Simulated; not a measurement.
# Cl3TlCs, a composed functional: a self-consistent calculation at fixed positions

Program: an electronic-structure code (development build), plane waves with its own PAW datasets. The cell is a known structure type with other elements put in, at an estimated volume. It was generated, and needn't be a real material.

## Input

Lengths are in Å, energies in eV and positions fractional. Keys for the starting density, mixing and convergence are left out.

```yaml
crystal:
  lattice:
    - [5.64916, 0.0, 0.0]
    - [0.0, 5.64916, 0.0]
    - [0.0, 0.0, 5.64916]
  atoms:
    - { symbol: Cl, position: [0.0, 0.5, 0.5] }
    - { symbol: Cl, position: [0.5, 0.0, 0.5] }
    - { symbol: Cl, position: [0.5, 0.5, 0.0] }
    - { symbol: Tl, position: [0.5, 0.5, 0.5] }
    - { symbol: Cs, position: [0.0, 0.0, 0.0] }
kpoints:
  mp_grid: { grid: [2, 2, 2], shift: [0, 0, 0] }
magnetization:
  spin_polarized: false
scf:
  occupations: { method: fermi_dirac }
hamiltonian:
  pseudopotentials: { kind: paw }
  xc:
    exchange: pbe
    correlation: pbe
    exx: { coeff: 0.369, omega: 0.177 }
basis:
  ecutwfc: 420
```

## Result

The hybrid ran on the mesh above. Its free energy and density were then corrected to a 3×3×3 mesh, by adding the change that a PBE run showed between the two meshes.

- Free energy: -20375.3234 eV per cell, -4075.0647 eV per atom (its zero depends on the PAW datasets)
- Valence electrons: 43
- k-points at the start of the run: 4
- Spin: not polarised

Electrons near each atom are the smooth valence density's integral over a sphere (radii in Å: Cl 1.28, Tl 1.40, Cs 1.40). The spheres may overlap, only waves up to 11 Å⁻¹ are summed, and the values aren't ionic charges.

| Atom | Electrons |
|---|---|
| Cl 1 | 6.19 |
| Cl 2 | 6.19 |
| Cl 3 | 6.19 |
| Tl 4 | 11.06 |
| Cs 5 | 6.67 |

Long-wave Fourier components of the smooth valence density, as the integral over the cell of the density times exp(-iG·r), in electrons:

| h k l | d, Å | Re | Im |
|---|---|---|---|
| 0 0 1 | 5.649 | -10.0 | 0.00 |
| 0 1 0 | 5.649 | -10.0 | 0.00 |
| 1 0 0 | 5.649 | -10.0 | 0.00 |
| 0 1 1 | 3.995 | 8.50 | 0.00 |
| 0 1 -1 | 3.995 | 8.50 | 0.00 |
| 1 0 1 | 3.995 | 8.50 | 0.00 |
| 1 0 -1 | 3.995 | 8.50 | 0.00 |
| 1 1 0 | 3.995 | 8.50 | 0.00 |
| 1 -1 0 | 3.995 | 8.50 | 0.00 |
| 1 1 1 | 3.261 | 7.85 | 0.00 |
| 1 1 -1 | 3.261 | 7.85 | 0.00 |
| 1 -1 1 | 3.261 | 7.85 | 0.00 |
| 1 -1 -1 | 3.261 | 7.85 | 0.00 |
| 0 0 2 | 2.825 | 18.7 | 0.00 |

This state isn't known to be the ground state.
